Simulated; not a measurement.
# Ni2Se4, r2SCAN: a self-consistent calculation at fixed positions

Program: an electronic-structure code (development build), plane waves with its own PAW datasets. The cell is a known structure type with other elements put in, at an estimated volume. It was generated, and needn't be a real material.

## Input

Lengths are in Å, energies in eV and positions fractional. Keys for the starting density, mixing and convergence are left out.

```yaml
crystal:
  lattice:
    - [5.79993898, 0.0, 0.0]
    - [0.0, 5.79993898, 0.0]
    - [0.0, 0.0, 3.84567364]
  atoms:
    - { symbol: Ni, position: [0.0, 0.0, 0.0] }
    - { symbol: Ni, position: [0.5, 0.5, 0.5] }
    - { symbol: Se, position: [0.302, 0.302, 0.0] }
    - { symbol: Se, position: [0.198, 0.802, 0.5] }
    - { symbol: Se, position: [0.698, 0.698, 0.0] }
    - { symbol: Se, position: [0.802, 0.198, 0.5] }
kpoints:
  mp_grid: { grid: [3, 3, 5], shift: [0.0, 0.0, 0.0] }
magnetization:
  spin_polarized: false
scf:
  occupations: { method: cold, width: 0.0224 }
  lower_state_search: "off"
hamiltonian:
  pseudopotentials: { kind: paw }
  xc: r2scan
basis:
  ecutwfc: 500
```

## Result

- Free energy: -33602.9585 eV per cell, -5600.4931 eV per atom (its zero depends on the PAW datasets)
- Energy extrapolated to zero smearing: -33602.9587 eV per cell
- Valence electrons: 100
- k-points at the start of the run: 9
- Spin: not polarised

Electrons near each atom are the smooth valence density's integral over a sphere (radii in Å: Ni 1.38, Se 1.40). The spheres may overlap, only waves up to 11 Å⁻¹ are summed, and the values aren't ionic charges.

| Atom | Electrons |
|---|---|
| Ni 1 | 17.52 |
| Ni 2 | 17.52 |
| Se 3 | 14.83 |
| Se 4 | 14.83 |
| Se 5 | 14.83 |
| Se 6 | 14.83 |

Long-wave Fourier components of the smooth valence density, as its integral over the cell times exp(-iG·r), in electrons:

| h k l | d, Å | Re | Im |
|---|---|---|---|
| 1 1 0 | 4.101 | 35.6 | 0.00 |
| 1 -1 0 | 4.101 | 35.6 | 0.00 |
| 0 1 1 | 3.205 | 13.5 | 0.00 |
| 0 1 -1 | 3.205 | 13.5 | 0.00 |
| 1 0 1 | 3.205 | 13.5 | 0.00 |
| 1 0 -1 | 3.205 | 13.5 | 0.00 |
| 0 2 0 | 2.900 | -6.83 | 0.00 |
| 2 0 0 | 2.900 | -6.83 | 0.00 |
| 1 1 1 | 2.805 | -37.1 | 0.00 |
| 1 1 -1 | 2.805 | -37.1 | 0.00 |
| 1 -1 1 | 2.805 | 37.1 | 0.00 |
| 1 -1 -1 | 2.805 | 37.1 | 0.00 |
| 1 2 0 | 2.594 | 22.6 | 0.00 |
| 1 -2 0 | 2.594 | -22.6 | 0.00 |

This state isn't known to be the ground state.
